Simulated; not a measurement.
# PbAu2, ωPBEh: a self-consistent calculation at fixed positions

Program: an electronic-structure code (development build), plane waves with its own PAW datasets. The cell is a known structure type with other elements put in, at an estimated volume. It was generated, and needn't be a real material.

## Input

Lengths are in Å, energies in eV and positions fractional. Keys for the starting density, mixing and convergence are left out.

```yaml
crystal:
  lattice:
    - [0.0, 3.266586, 3.266586]
    - [3.266586, 0.0, 3.266586]
    - [3.266586, 3.266586, 0.0]
  atoms:
    - { symbol: Pb, position: [0.0, 0.0, 0.0] }
    - { symbol: Au, position: [0.25, 0.25, 0.25] }
    - { symbol: Au, position: [0.75, 0.75, 0.75] }
kpoints:
  mp_grid: { grid: [3, 3, 3], shift: [0, 0, 0] }
magnetization:
  spin_polarized: false
scf:
  occupations: { method: fermi_dirac, width: 0.0464 }
hamiltonian:
  pseudopotentials: { kind: paw }
  xc: wpbeh
basis:
  ecutwfc: 420
```

## Result

The hybrid ran on the mesh above. Its free energy and density were then corrected to a 5×5×5 mesh, by adding the change that a PBE run showed between the two meshes.

- Free energy: -38178.7702 eV per cell, -12726.2567 eV per atom (its zero depends on the PAW datasets)
- Valence electrons: 52
- k-points at the start of the run: 4
- Spin: not polarised

Electrons near each atom are the smooth valence density's integral over a sphere (radii in Å: Pb 1.40, Au 1.40). The spheres may overlap, only waves up to 11 Å⁻¹ are summed, and the values aren't ionic charges.

| Atom | Electrons |
|---|---|
| Pb 1 | 12.13 |
| Au 2 | 17.83 |
| Au 3 | 17.83 |

Long-wave Fourier components of the smooth valence density, as its integral over the cell times exp(-iG·r), in electrons:

| h k l | d, Å | Re | Im |
|---|---|---|---|
| 0 0 1 | 3.772 | 9.08 | 0.00 |
| 0 1 0 | 3.772 | 9.08 | 0.00 |
| 1 0 0 | 3.772 | 9.08 | 0.00 |
| 1 1 1 | 3.772 | 9.08 | 0.00 |
| 0 1 1 | 3.267 | -17.0 | 0.00 |
| 1 0 1 | 3.267 | -17.0 | 0.00 |
| 1 1 0 | 3.267 | -17.0 | 0.00 |
| 0 1 -1 | 2.310 | 23.0 | 0.00 |
| 1 0 -1 | 2.310 | 23.0 | 0.00 |
| 1 1 2 | 2.310 | 23.0 | 0.00 |
| 1 2 1 | 2.310 | 23.0 | 0.00 |
| 1 -1 0 | 2.310 | 23.0 | 0.00 |
| 2 1 1 | 2.310 | 23.0 | 0.00 |
| 0 1 2 | 1.970 | 4.13 | 0.00 |

This state isn't known to be the ground state.
